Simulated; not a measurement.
# YMn, r2SCAN: a self-consistent calculation at fixed positions

Program: an electronic-structure code (development build), plane waves with its own PAW datasets. The cell is a known structure type with other elements put in, then strained and with its atoms displaced. It was generated, and needn't be a real material.

## Input

Lengths are in Å, energies in eV and positions fractional. Keys for the starting density, mixing and convergence are left out.

```yaml
crystal:
  lattice:
    - [3.385781, -0.002394, 0.003258]
    - [-0.002394, 3.396121, -0.0282]
    - [0.003258, -0.0282, 3.347587]
  atoms:
    - { symbol: "Y", position: [0.536155, 0.566278, 0.508491] }
    - { symbol: Mn, position: [0.049444, 0.041264, 0.957485] }
kpoints:
  mp_grid: { grid: [5, 5, 5], shift: [0.5, 0.0, 0.0] }
magnetization:
  spin_polarized: false
scf:
  occupations: { method: fermi_dirac, width: 0.031 }
  lower_state_search: "off"
hamiltonian:
  pseudopotentials: { kind: paw }
  xc: r2scan
basis:
  ecutwfc: 500
```

## Result

- Free energy: -7761.7958 eV per cell, -3880.8979 eV per atom (its zero depends on the PAW datasets)
- Energy extrapolated to zero smearing: -7761.7846 eV per cell
- Valence electrons: 26
- k-points at the start of the run: 63
- Spin: not polarised

Electrons near each atom are the smooth valence density's integral over a sphere (radii in Å: Y 1.40, Mn 1.40). The spheres may overlap, only waves up to 11 Å⁻¹ are summed, and the values aren't ionic charges.

| Atom | Electrons |
|---|---|
| Y 1 | 9.11 |
| Mn 2 | 14.43 |

Long-wave Fourier components of the smooth valence density, as its integral over the cell times exp(-iG·r), in electrons:

| h k l | d, Å | Re | Im |
|---|---|---|---|
| 0 1 0 | 3.396 | 5.32 | -0.42 |
| 1 0 0 | 3.386 | 4.79 | -2.07 |
| 0 0 1 | 3.347 | 4.79 | 3.27 |
| 0 1 -1 | 2.404 | 11.3 | -5.85 |
| 1 -1 0 | 2.399 | 12.6 | 0.27 |
| 1 1 0 | 2.396 | 10.5 | -7.08 |
| 1 0 1 | 2.383 | 12.5 | -1.44 |
| 1 0 -1 | 2.378 | 11.1 | -5.47 |
| 0 1 1 | 2.364 | 12.1 | -1.64 |
| 1 -1 1 | 1.962 | 4.40 | 1.19 |
| 1 1 -1 | 1.958 | 2.60 | -3.88 |
| 1 1 1 | 1.939 | 4.81 | -0.43 |
| 1 -1 -1 | 1.938 | 4.22 | -2.89 |
| 0 2 0 | 1.698 | 6.65 | -4.46 |

This state isn't known to be the ground state.
